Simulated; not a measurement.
# Ba2S6Ti2, PBE: a self-consistent calculation at fixed positions

Program: an electronic-structure code (development build), plane waves with its own PAW datasets. The cell is strained, with displaced atoms. It was generated, and needn't be a real material.

## Input

Lengths are in Å, energies in eV and positions fractional. Keys for the starting density, mixing and convergence are left out.

```yaml
crystal:
  lattice:
    - [6.515279, 0.083242, 0.065489]
    - [-3.18555, 5.717911, -0.029864]
    - [0.055992, 0.002843, 5.755455]
  atoms:
    - { symbol: Ba, position: [0.681275, 0.372468, 0.234766] }
    - { symbol: Ba, position: [0.347203, 0.680983, 0.788252] }
    - { symbol: S, position: [0.180378, 0.852871, 0.268361] }
    - { symbol: S, position: [0.336593, 0.158534, 0.745626] }
    - { symbol: S, position: [0.179549, 0.332282, 0.226908] }
    - { symbol: S, position: [0.857371, 0.180281, 0.752595] }
    - { symbol: S, position: [0.677327, 0.859792, 0.228174] }
    - { symbol: S, position: [0.807292, 0.658177, 0.757418] }
    - { symbol: Ti, position: [0.983764, 0.996261, 0.478905] }
    - { symbol: Ti, position: [0.019351, 0.001963, 0.99087] }
kpoints:
  mp_grid: { grid: [3, 3, 3], shift: [0.0, 0.5, 0.5] }
magnetization:
  spin_polarized: false
scf:
  occupations: { method: fermi_dirac }
hamiltonian:
  pseudopotentials: { kind: paw }
  xc: pbe
basis:
  ecutwfc: 420
```

## Result

- Free energy: -22326.9294 eV per cell, -2232.6929 eV per atom (its zero depends on the PAW datasets)
- Energy extrapolated to zero smearing: -22326.9132 eV per cell
- Valence electrons: 80
- k-points at the start of the run: 14
- Spin: not polarised

Electrons near each atom are the smooth valence density's integral over a sphere (radii in Å: Ba 1.40, S 1.32, Ti 1.40). The spheres may overlap, only waves up to 11 Å⁻¹ are summed, and the values aren't ionic charges.

| Atom | Electrons |
|---|---|
| Ba 1 | 7.34 |
| Ba 2 | 7.35 |
| S 3 | 5.48 |
| S 4 | 5.41 |
| S 5 | 5.44 |
| S 6 | 5.44 |
| S 7 | 5.48 |
| S 8 | 5.40 |
| Ti 9 | 11.33 |
| Ti 10 | 11.43 |

Long-wave Fourier components of the smooth valence density, as the integral over the cell of the density times exp(-iG·r), in electrons:

| h k l | d, Å | Re | Im |
|---|---|---|---|
| 0 1 0 | 5.758 | 18.1 | 0.42 |
| 0 0 1 | 5.755 | 3.45 | -0.77 |
| 1 0 0 | 5.731 | 17.4 | 0.18 |
| 1 -1 0 | 5.609 | 19.4 | -0.59 |
| 1 0 1 | 4.097 | 1.33 | -3.11 |
| 0 1 1 | 4.072 | -3.31 | -0.15 |
| 0 1 -1 | 4.069 | 0.97 | 0.59 |
| 1 -1 1 | 4.051 | -2.70 | -0.74 |
| 1 0 -1 | 4.025 | -3.11 | -0.64 |
| 1 -1 -1 | 3.983 | 2.72 | 1.37 |
| 1 1 0 | 3.344 | 17.0 | -3.35 |
| 1 -2 0 | 3.271 | 16.7 | 1.56 |
| 2 -1 0 | 3.256 | 16.7 | 0.84 |
| 1 1 1 | 2.905 | 1.28 | -2.52 |

This state isn't known to be the ground state.
